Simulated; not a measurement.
# K2Cu4Se8W2, PBE: a self-consistent calculation at fixed positions

Program: an electronic-structure code (development build), plane waves with its own PAW datasets. The cell is a known structure type with other elements put in, at an estimated volume. It was generated, and needn't be a real material.

## Input

Lengths are in Å, energies in eV and positions fractional. Keys for the starting density, mixing and convergence are left out.

```yaml
crystal:
  lattice:
    - [-7.618695, 0.0, 0.0]
    - [0.0, 0.0, 5.62801]
    - [0.0, 9.36129, 2.814005]
  atoms:
    - { symbol: K, position: [0.75, 0.4399, 0.635] }
    - { symbol: K, position: [0.25, 0.0749, 0.365] }
    - { symbol: Cu, position: [0.0, 0.5208, 0.0] }
    - { symbol: Cu, position: [0.5, 0.5208, 0.0] }
    - { symbol: Se, position: [0.75, 0.0394, 0.4266] }
    - { symbol: Se, position: [0.25, 0.466, 0.5734] }
    - { symbol: W, position: [0.75, 0.3901, 0.221] }
    - { symbol: W, position: [0.25, 0.6111, 0.779] }
    - { symbol: Se, position: [0.9928, 0.8562, 0.781] }
    - { symbol: Se, position: [0.0072, 0.6372, 0.219] }
    - { symbol: Se, position: [0.5072, 0.8562, 0.781] }
    - { symbol: Se, position: [0.4928, 0.6372, 0.219] }
    - { symbol: Cu, position: [0.75, 0.893, 0.2162] }
    - { symbol: Cu, position: [0.25, 0.1092, 0.7838] }
    - { symbol: Se, position: [0.75, 0.2499, 0.0074] }
    - { symbol: Se, position: [0.25, 0.2573, 0.9926] }
kpoints:
  mp_grid: { grid: [3, 4, 2], shift: [0.5, 0.5, 0.5] }
magnetization:
  spin_polarized: false
scf:
  occupations: { method: fermi_dirac }
  lower_state_search: "off"
hamiltonian:
  pseudopotentials: { kind: paw }
  xc: pbe
basis:
  ecutwfc: 420
```

## Result

- Free energy: -94105.6926 eV per cell, -5881.6058 eV per atom (its zero depends on the PAW datasets)
- Energy extrapolated to zero smearing: -94105.5225 eV per cell
- Valence electrons: 250
- k-points at the start of the run: 8
- Spin: not polarised

Electrons near each atom are the smooth valence density's integral over a sphere (radii in Å: K 1.40, Cu 1.40, Se 1.40, W 1.40). The spheres may overlap, only waves up to 11 Å⁻¹ are summed, and the values aren't ionic charges.

| Atom | Electrons |
|---|---|
| K 1 | 7.80 |
| K 2 | 7.80 |
| Cu 3 | 18.75 |
| Cu 4 | 18.75 |
| Se 5 | 15.15 |
| Se 6 | 15.15 |
| W 7 | 12.57 |
| W 8 | 12.57 |
| Se 9 | 15.17 |
| Se 10 | 15.17 |
| Se 11 | 15.17 |
| Se 12 | 15.17 |
| Cu 13 | 18.73 |
| Cu 14 | 18.73 |
| Se 15 | 15.20 |
| Se 16 | 15.20 |

Long-wave Fourier components of the smooth valence density, as its integral over the cell times exp(-iG·r), in electrons:

| h k l | d, Å | Re | Im |
|---|---|---|---|
| 0 0 1 | 9.361 | 53.3 | 0.00 |
| 1 0 1 | 5.909 | 57.6 | 0.00 |
| 1 0 -1 | 5.909 | -57.6 | 0.00 |
| 0 1 0 | 5.390 | -26.5 | 7.47 |
| 0 1 1 | 5.390 | -26.5 | 7.47 |
| 0 0 2 | 4.681 | -24.8 | 0.00 |
| 1 1 0 | 4.400 | -8.08 | 16.1 |
| 1 1 1 | 4.400 | 8.08 | -16.1 |
| 1 -1 0 | 4.400 | 8.08 | 16.1 |
| 1 -1 -1 | 4.400 | -8.08 | -16.1 |
| 0 1 2 | 4.179 | -36.7 | -17.2 |
| 0 1 -1 | 4.179 | -36.7 | -17.2 |
| 1 0 2 | 3.988 | 13.5 | 0.00 |
| 1 0 -2 | 3.988 | -13.5 | 0.00 |

This state isn't known to be the ground state.
